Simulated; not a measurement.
# Si2LuPt2, a composed functional: a self-consistent calculation at fixed positions

Program: an electronic-structure code (development build), plane waves with its own PAW datasets. The cell is strained, with displaced atoms. It was generated, and needn't be a real material.

## Input

Lengths are in Å, energies in eV and positions fractional. Keys for the starting density, mixing and convergence are left out.

```yaml
crystal:
  lattice:
    - [0.032087, 4.258632, -0.002177]
    - [4.171311, 0.032087, 0.020606]
    - [2.076695, 2.148001, -5.107059]
  atoms:
    - { symbol: Si, position: [0.423978, 0.378818, 0.25476] }
    - { symbol: Si, position: [0.654754, 0.629687, 0.707226] }
    - { symbol: Lu, position: [0.034641, 0.017505, 0.963198] }
    - { symbol: Pt, position: [0.716592, 0.239932, 0.489132] }
    - { symbol: Pt, position: [0.249504, 0.745909, 0.496159] }
kpoints:
  mp_grid: { grid: [5, 5, 4], shift: [0.0, 0.5, 0.5] }
magnetization:
  spin_polarized: false
scf:
  occupations: { method: fermi_dirac, width: 0.0529 }
  lower_state_search: "off"
hamiltonian:
  pseudopotentials: { kind: paw }
  xc: { exchange: r2scan, correlation: pbesol }
basis:
  ecutwfc: 500
```

## Result

- Free energy: -41142.0885 eV per cell, -8228.4177 eV per atom (its zero depends on the PAW datasets)
- Energy extrapolated to zero smearing: -41142.0777 eV per cell
- Valence electrons: 69
- k-points at the start of the run: 50
- Spin: not polarised

Electrons near each atom are the smooth valence density's integral over a sphere (radii in Å: Si 1.40, Lu 1.40, Pt 1.40). The spheres may overlap, only waves up to 11 Å⁻¹ are summed, and the values aren't ionic charges.

| Atom | Electrons |
|---|---|
| Si 1 | 4.00 |
| Si 2 | 3.90 |
| Lu 3 | 22.67 |
| Pt 4 | 17.45 |
| Pt 5 | 17.34 |

Long-wave Fourier components of the smooth valence density, as its integral over the cell times exp(-iG·r), in electrons:

| h k l | d, Å | Re | Im |
|---|---|---|---|
| 0 0 1 | 5.116 | -9.90 | 3.44 |
| 1 0 1 | 3.933 | 20.8 | 1.05 |
| 1 0 0 | 3.930 | 13.5 | -3.83 |
| 0 1 0 | 3.876 | 17.1 | -2.05 |
| 0 1 1 | 3.849 | 15.9 | 2.03 |
| 1 1 1 | 3.003 | -2.14 | -6.32 |
| 1 -1 0 | 2.957 | -2.65 | -3.68 |
| 1 0 2 | 2.664 | 13.9 | 3.27 |
| 1 0 -1 | 2.661 | 16.8 | -7.21 |
| 0 1 -1 | 2.653 | 16.1 | -5.47 |
| 0 1 2 | 2.628 | 17.1 | 5.84 |
| 1 1 0 | 2.597 | 33.2 | -2.18 |
| 1 1 2 | 2.583 | 32.8 | 6.62 |
| 1 -1 1 | 2.569 | 33.4 | 4.00 |

This state isn't known to be the ground state.
